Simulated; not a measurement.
# HoRu, PBE: a self-consistent calculation at fixed positions

Program: an electronic-structure code (development build), plane waves with its own PAW datasets. The cell is a known structure type with other elements put in, then strained and with its atoms displaced. It was generated, and needn't be a real material.

## Input

Lengths are in Å, energies in eV and positions fractional. Keys for the starting density, mixing and convergence are left out.

```yaml
crystal:
  lattice:
    - [3.457534, 0.002458, 0.017066]
    - [0.002458, 3.456343, 0.010936]
    - [0.017066, 0.010936, 3.441277]
  atoms:
    - { symbol: Ho, position: [0.972946, 0.10925, 0.994481] }
    - { symbol: Ru, position: [0.463252, 0.537769, 0.407747] }
kpoints:
  mp_grid: { grid: [5, 5, 5], shift: [0.0, 0.5, 0.5] }
magnetization:
  spin_polarized: false
scf:
  occupations: { method: fermi_dirac }
  lower_state_search: "off"
hamiltonian:
  pseudopotentials: { kind: paw }
  xc: pbe
basis:
  ecutwfc: 420
```

## Result

- Free energy: -17195.5840 eV per cell, -8597.7920 eV per atom (its zero depends on the PAW datasets)
- Energy extrapolated to zero smearing: -17195.2768 eV per cell
- Valence electrons: 37
- k-points at the start of the run: 63
- Spin: not polarised

Electrons near each atom are the smooth valence density's integral over a sphere (radii in Å: Ho 1.40, Ru 1.40). The spheres may overlap, only waves up to 11 Å⁻¹ are summed, and the values aren't ionic charges.

| Atom | Electrons |
|---|---|
| Ho 1 | 19.15 |
| Ru 2 | 15.05 |

Long-wave Fourier components of the smooth valence density, as its integral over the cell times exp(-iG·r), in electrons:

| h k l | d, Å | Re | Im |
|---|---|---|---|
| 1 0 0 | 3.457 | 4.03 | 0.01 |
| 0 1 0 | 3.456 | 0.88 | -6.88 |
| 0 0 1 | 3.441 | 5.73 | -5.47 |
| 1 0 1 | 2.451 | 16.7 | 7.98 |
| 0 1 1 | 2.446 | 16.4 | -4.37 |
| 1 1 0 | 2.446 | 17.8 | -5.73 |
| 1 -1 0 | 2.443 | 14.4 | 12.2 |
| 0 1 -1 | 2.431 | 13.9 | -13.2 |
| 1 0 -1 | 2.427 | 18.6 | -1.08 |
| 1 1 1 | 2.005 | 3.49 | -7.49 |
| 1 -1 1 | 1.994 | 3.01 | 2.30 |
| 1 -1 -1 | 1.990 | 0.68 | 7.46 |
| 1 1 -1 | 1.983 | 3.17 | -1.72 |
| 2 0 0 | 1.729 | 11.1 | 4.49 |

This state isn't known to be the ground state.
